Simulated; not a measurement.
# ZnH, PBE: a self-consistent calculation at fixed positions

Program: an electronic-structure code (development build), plane waves with its own PAW datasets. The cell is a known structure type with other elements put in, then strained and with its atoms displaced. It was generated, and needn't be a real material.

## Input

Lengths are in Å, energies in eV and positions fractional. Keys for the starting density, mixing and convergence are left out.

```yaml
crystal:
  lattice:
    - [2.84312, 0.010957, 0.03008]
    - [0.010957, 2.945233, -0.007004]
    - [0.03008, -0.007004, 2.839184]
  atoms:
    - { symbol: Zn, position: [0.053942, 0.051647, 0.993231] }
    - { symbol: H, position: [0.568492, 0.501049, 0.460314] }
kpoints:
  mp_grid: { grid: [6, 6, 6], shift: [0.0, 0.0, 0.5] }
magnetization:
  spin_polarized: false
scf:
  occupations: { method: fermi_dirac }
  lower_state_search: "off"
hamiltonian:
  pseudopotentials: { kind: paw }
  xc: pbe
basis:
  ecutwfc: 420
```

## Result

- Free energy: -3333.4908 eV per cell, -1666.7454 eV per atom (its zero depends on the PAW datasets)
- Energy extrapolated to zero smearing: -3333.4795 eV per cell
- Valence electrons: 13
- k-points at the start of the run: 108
- Spin: not polarised

Electrons near each atom are the smooth valence density's integral over a sphere (radii in Å: Zn 1.40, H 0.66). The spheres may overlap, only waves up to 11 Å⁻¹ are summed, and the values aren't ionic charges.

| Atom | Electrons |
|---|---|
| Zn 1 | 10.90 |
| H 2 | 0.52 |

Long-wave Fourier components of the smooth valence density, as its integral over the cell times exp(-iG·r), in electrons:

| h k l | d, Å | Re | Im |
|---|---|---|---|
| 0 1 0 | 2.945 | 7.23 | -2.65 |
| 1 0 0 | 2.843 | 7.10 | -2.44 |
| 0 0 1 | 2.839 | 7.51 | 0.19 |
| 1 1 0 | 2.053 | 5.51 | -4.19 |
| 0 1 -1 | 2.049 | 6.48 | -2.44 |
| 0 1 1 | 2.039 | 6.62 | -1.70 |
| 1 -1 0 | 2.038 | 6.85 | -0.26 |
| 1 0 1 | 2.030 | 6.58 | -1.96 |
| 1 0 -1 | 1.988 | 6.19 | -2.61 |
| 1 1 1 | 1.673 | 4.21 | -3.15 |
| 1 -1 1 | 1.670 | 5.23 | 0.20 |
| 1 1 -1 | 1.654 | 3.94 | -3.37 |
| 1 -1 -1 | 1.641 | 5.19 | -0.15 |
| 0 2 0 | 1.473 | 4.00 | -2.89 |

This state isn't known to be the ground state.
